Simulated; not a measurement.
# O6PrNbBa2, r2SCAN: a self-consistent calculation at fixed positions

Program: an electronic-structure code (development build), plane waves with its own PAW datasets. The cell is a known structure type with other elements put in, at an estimated volume. It was generated, and needn't be a real material.

## Input

Lengths are in Å, energies in eV and positions fractional. Keys for the starting density, mixing and convergence are left out.

```yaml
crystal:
  lattice:
    - [3.05412, 3.047205, 4.304086]
    - [3.05412, -3.047205, 4.304086]
    - [3.074262, 3.047205, -4.304086]
  atoms:
    - { symbol: O, position: [0.292, 0.953, 0.193] }
    - { symbol: O, position: [0.24, 0.515, 0.807] }
    - { symbol: O, position: [0.708, 0.047, 0.807] }
    - { symbol: O, position: [0.76, 0.485, 0.193] }
    - { symbol: Pr, position: [0.0, 0.5, 0.5] }
    - { symbol: O, position: [0.276, 0.547, 0.271] }
    - { symbol: O, position: [0.724, 0.453, 0.729] }
    - { symbol: Nb, position: [0.5, 0.5, 0.0] }
    - { symbol: Ba, position: [0.7509, 0.9981, 0.2472] }
    - { symbol: Ba, position: [0.2491, 0.0019, 0.7528] }
kpoints:
  mp_grid: { grid: [4, 4, 4], shift: [0.0, 0.0, 0.0] }
magnetization:
  spin_polarized: false
scf:
  occupations: { method: fermi_dirac }
  lower_state_search: standard
hamiltonian:
  pseudopotentials: { kind: paw }
  xc: r2scan
basis:
  ecutwfc: 500
```

## Result

- Free energy: -26868.5257 eV per cell, -2686.8526 eV per atom (its zero depends on the PAW datasets)
- Energy extrapolated to zero smearing: -26868.3990 eV per cell
- Valence electrons: 82
- k-points at the start of the run: 24
- Spin: not polarised

Electrons near each atom are the smooth valence density's integral over a sphere (radii in Å: O 0.95, Pr 1.40, Nb 1.40, Ba 1.40). The spheres may overlap, only waves up to 11 Å⁻¹ are summed, and the values aren't ionic charges.

| Atom | Electrons |
|---|---|
| O 1 | 5.74 |
| O 2 | 5.74 |
| O 3 | 5.74 |
| O 4 | 5.74 |
| Pr 5 | 10.50 |
| O 6 | 5.75 |
| O 7 | 5.75 |
| Nb 8 | 12.20 |
| Ba 9 | 7.33 |
| Ba 10 | 7.33 |

Long-wave Fourier components of the smooth valence density, as the integral over the cell of the density times exp(-iG·r), in electrons:

| h k l | d, Å | Re | Im |
|---|---|---|---|
| 0 0 1 | 4.998 | 7.13 | 0.00 |
| 1 1 0 | 4.987 | 6.10 | 0.00 |
| 1 0 0 | 4.974 | -4.47 | 0.00 |
| 0 1 -1 | 4.974 | -4.47 | 0.00 |
| 1 0 1 | 4.321 | -16.7 | 0.00 |
| 0 1 0 | 4.321 | -16.7 | 0.00 |
| 1 1 -1 | 4.304 | 16.1 | 0.00 |
| 1 1 1 | 3.064 | 10.1 | 0.00 |
| 1 0 -1 | 3.052 | -11.2 | 0.00 |
| 0 1 -2 | 3.052 | -11.2 | 0.00 |
| 1 -1 1 | 3.047 | 10.6 | 0.00 |
| 2 1 0 | 3.047 | -11.7 | 0.00 |
| 1 2 -1 | 3.047 | -11.7 | 0.00 |
| 0 1 1 | 2.611 | 3.94 | 0.00 |

This state isn't known to be the ground state. Spin polarisation was switched off, and a magnetic state may lie much lower.
